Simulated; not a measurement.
# O6V2Hg2, a composed functional: a self-consistent calculation at fixed positions

Program: an electronic-structure code (development build), plane waves with its own PAW datasets. The cell is a known structure type with other elements put in, at an estimated volume. It was generated, and needn't be a real material.

## Input

Lengths are in Å, energies in eV and positions fractional. Keys for the starting density, mixing and convergence are left out.

```yaml
crystal:
  lattice:
    - [2.68554102, 4.65149286, 0.0]
    - [-2.68554102, 4.65149286, 0.0]
    - [-2.68554102, 1.55049427, 4.52875296]
  atoms:
    - { symbol: O, position: [0.665, 0.085, 0.75] }
    - { symbol: O, position: [0.25, 0.915, 0.75] }
    - { symbol: O, position: [0.835, 0.5, 0.75] }
    - { symbol: O, position: [0.75, 0.085, 0.25] }
    - { symbol: O, position: [0.335, 0.915, 0.25] }
    - { symbol: O, position: [0.165, 0.5, 0.25] }
    - { symbol: V, position: [0.0, 0.0, 0.0] }
    - { symbol: V, position: [0.5, 0.0, 0.5] }
    - { symbol: Hg, position: [0.25, 0.5, 0.75] }
    - { symbol: Hg, position: [0.75, 0.5, 0.25] }
kpoints:
  mp_grid: { grid: [4, 5, 4], shift: [0.5, 0.5, 0.5] }
magnetization:
  spin_polarized: false
scf:
  occupations: { method: fermi_dirac }
  lower_state_search: "off"
hamiltonian:
  pseudopotentials: { kind: paw }
  xc: { exchange: { rpbe: 0.63, rpw86: 0.37 }, correlation: lyp }
basis:
  ecutwfc: 420
```

## Result

- Free energy: -36951.8906 eV per cell, -3695.1891 eV per atom (its zero depends on the PAW datasets)
- Energy extrapolated to zero smearing: -36951.7954 eV per cell
- Valence electrons: 102
- k-points at the start of the run: 40
- Spin: not polarised

Electrons near each atom are the smooth valence density's integral over a sphere (radii in Å: O 0.95, V 1.40, Hg 1.40). The spheres may overlap, only waves up to 11 Å⁻¹ are summed, and the values aren't ionic charges.

| Atom | Electrons |
|---|---|
| O 1 | 5.68 |
| O 2 | 5.68 |
| O 3 | 5.68 |
| O 4 | 5.68 |
| O 5 | 5.68 |
| O 6 | 5.68 |
| V 7 | 12.93 |
| V 8 | 12.93 |
| Hg 9 | 18.51 |
| Hg 10 | 18.51 |

Long-wave Fourier components of the smooth valence density, as the integral over the cell of the density times exp(-iG·r), in electrons:

| h k l | d, Å | Re | Im |
|---|---|---|---|
| 0 1 0 | 3.838 | -3.17 | 0.00 |
| 1 0 -1 | 3.838 | -3.17 | 0.00 |
| 1 1 1 | 3.838 | -3.18 | 0.00 |
| 0 1 2 | 2.743 | 32.2 | 0.00 |
| 1 0 1 | 2.743 | 32.2 | 0.00 |
| 1 1 -1 | 2.743 | 32.2 | 0.00 |
| 1 2 1 | 2.686 | 27.5 | 0.00 |
| 1 -1 -1 | 2.686 | 27.5 | 0.00 |
| 2 1 0 | 2.686 | 27.5 | 0.00 |
| 1 2 0 | 2.310 | 13.7 | 0.00 |
| 1 -1 0 | 2.310 | -13.7 | 0.00 |
| 1 -1 -2 | 2.310 | 13.7 | 0.00 |
| 2 1 -1 | 2.310 | -13.7 | 0.00 |
| 1 2 2 | 2.310 | -13.7 | 0.00 |

This state isn't known to be the ground state.
